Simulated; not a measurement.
# Ba3Ga2Al2, a composed functional: a self-consistent calculation at fixed positions

Program: an electronic-structure code (development build), plane waves with its own PAW datasets. The cell is a known structure type with other elements put in, then strained and with its atoms displaced. It was generated, and needn't be a real material.

## Input

Lengths are in Å, energies in eV and positions fractional. Keys for the starting density, mixing and convergence are left out.

```yaml
crystal:
  lattice:
    - [-0.132477, -0.098191, 5.21566]
    - [4.371072, -0.067925, -0.109611]
    - [2.093676, 10.026587, -2.851732]
  atoms:
    - { symbol: Ba, position: [0.023387, 0.498334, 0.991177] }
    - { symbol: Ga, position: [0.360781, 0.64681, 0.734097] }
    - { symbol: Ga, position: [0.677555, 0.367777, 0.273296] }
    - { symbol: Al, position: [0.427645, 0.047181, 0.870408] }
    - { symbol: Al, position: [0.552358, 0.913145, 0.126035] }
    - { symbol: Ba, position: [0.18955, 0.819011, 0.378259] }
    - { symbol: Ba, position: [0.801086, 0.178474, 0.626569] }
kpoints:
  mp_grid: { grid: [2, 3, 1], shift: [0, 0, 0] }
magnetization:
  spin_polarized: false
scf:
  occupations: { method: fermi_dirac, width: 0.016 }
hamiltonian:
  pseudopotentials: { kind: paw }
  xc:
    exchange: pbe
    correlation: pbe
    exx: { coeff: 0.173, omega: 0.176 }
basis:
  ecutwfc: 420
```

## Result

The hybrid ran on the mesh above. Its free energy and density were then corrected to a 4×4×2 mesh, by adding the change that a PBE run showed between the two meshes.

- Free energy: -26502.4822 eV per cell, -3786.0689 eV per atom (its zero depends on the PAW datasets)
- Valence electrons: 62
- k-points at the start of the run: 4
- Spin: not polarised

Electrons near each atom are the smooth valence density's integral over a sphere (radii in Å: Ba 1.40, Ga 1.40, Al 1.40). The spheres may overlap, only waves up to 11 Å⁻¹ are summed, and the values aren't ionic charges.

| Atom | Electrons |
|---|---|
| Ba 1 | 7.38 |
| Ga 2 | 12.01 |
| Ga 3 | 11.94 |
| Al 4 | 2.08 |
| Al 5 | 2.02 |
| Ba 6 | 7.36 |
| Ba 7 | 7.36 |

Long-wave Fourier components of the smooth valence density, as its integral over the cell times exp(-iG·r), in electrons:

| h k l | d, Å | Re | Im |
|---|---|---|---|
| 0 0 1 | 10.002 | -3.11 | 0.80 |
| 1 0 -1 | 5.088 | -8.78 | 0.46 |
| 0 0 2 | 5.001 | -15.5 | 1.73 |
| 1 0 0 | 4.993 | -4.62 | 0.42 |
| 0 1 0 | 4.294 | -12.1 | 0.97 |
| 0 1 1 | 4.236 | -14.0 | 1.00 |
| 1 0 -2 | 4.184 | 9.83 | -3.22 |
| 1 0 1 | 4.029 | 13.6 | -3.49 |
| 0 1 -1 | 3.708 | 4.25 | -0.31 |
| 0 1 2 | 3.599 | 4.11 | -1.77 |
| 1 -1 -1 | 3.433 | 22.0 | 0.28 |
| 0 0 3 | 3.334 | 15.7 | -0.11 |
| 1 1 0 | 3.264 | 21.3 | -2.67 |
| 1 -1 0 | 3.247 | -16.0 | 1.00 |

This state isn't known to be the ground state.
